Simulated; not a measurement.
# Pt4Cd4Sr4, r2SCAN: a self-consistent calculation at fixed positions

Program: an electronic-structure code (development build), plane waves with its own PAW datasets. The cell is a known structure type with other elements put in, at an estimated volume, with no exact symmetry. It was generated, and needn't be a real material.

## Input

Lengths are in Å, energies in eV and positions fractional. Keys for the starting density, mixing and convergence are left out.

```yaml
crystal:
  lattice:
    - [7.60096439, -0.0008535, 0.01256979]
    - [-0.00050448, 4.50072625, -0.01164107]
    - [0.01433496, -0.02245974, 8.66110834]
  atoms:
    - { symbol: Pt, position: [0.33337, 0.220044, 0.415999] }
    - { symbol: Pt, position: [0.224964, 0.786872, 0.907193] }
    - { symbol: Pt, position: [0.755002, 0.302256, 0.148454] }
    - { symbol: Pt, position: [0.742384, 0.745402, 0.59809] }
    - { symbol: Cd, position: [0.157854, 0.263155, 0.059051] }
    - { symbol: Cd, position: [0.355976, 0.716167, 0.580225] }
    - { symbol: Cd, position: [0.66025, 0.206142, 0.415074] }
    - { symbol: Cd, position: [0.87894, 0.752448, 0.945393] }
    - { symbol: Sr, position: [0.983819, 0.24889, 0.676052] }
    - { symbol: Sr, position: [0.457229, 0.742691, 0.210078] }
    - { symbol: Sr, position: [0.543499, 0.238063, 0.806408] }
    - { symbol: Sr, position: [0.938758, 0.711102, 0.313734] }
kpoints:
  mp_grid: { grid: [3, 4, 2], shift: [0.5, 0.5, 0.5] }
magnetization:
  spin_polarized: false
scf:
  occupations: { method: fermi_dirac }
  lower_state_search: "off"
hamiltonian:
  pseudopotentials: { kind: paw }
  xc: r2scan
basis:
  ecutwfc: 500
```

## Result

- Free energy: -97447.0255 eV per cell, -8120.5855 eV per atom (its zero depends on the PAW datasets)
- Energy extrapolated to zero smearing: -97446.9671 eV per cell
- Valence electrons: 192
- k-points at the start of the run: 12
- Spin: not polarised

Electrons near each atom are the smooth valence density's integral over a sphere (radii in Å: Pt 1.40, Cd 1.40, Sr 1.40). The spheres may overlap, only waves up to 11 Å⁻¹ are summed, and the values aren't ionic charges.

| Atom | Electrons |
|---|---|
| Pt 1 | 17.10 |
| Pt 2 | 17.03 |
| Pt 3 | 17.11 |
| Pt 4 | 17.07 |
| Cd 5 | 18.83 |
| Cd 6 | 18.85 |
| Cd 7 | 19.16 |
| Cd 8 | 18.81 |
| Sr 9 | 8.08 |
| Sr 10 | 8.11 |
| Sr 11 | 8.02 |
| Sr 12 | 8.17 |

Long-wave Fourier components of the smooth valence density, as its integral over the cell times exp(-iG·r), in electrons:

| h k l | d, Å | Re | Im |
|---|---|---|---|
| 0 0 1 | 8.661 | -3.80 | -4.54 |
| 1 0 0 | 7.601 | -3.82 | 4.86 |
| 1 0 1 | 5.722 | 46.0 | -3.59 |
| 1 0 -1 | 5.704 | 29.8 | -14.3 |
| 0 1 0 | 4.501 | -0.55 | 0.82 |
| 0 0 2 | 4.330 | 35.0 | -1.27 |
| 0 1 -1 | 4.002 | 32.7 | 0.81 |
| 0 1 1 | 3.985 | -38.7 | 6.06 |
| 1 -1 0 | 3.873 | -6.32 | -11.2 |
| 1 1 0 | 3.872 | 0.15 | 5.52 |
| 2 0 0 | 3.800 | -41.1 | 14.6 |
| 1 0 2 | 3.768 | 11.7 | -16.4 |
| 1 0 -2 | 3.757 | -1.72 | -10.2 |
| 1 -1 1 | 3.544 | -0.16 | -2.02 |

This state isn't known to be the ground state.
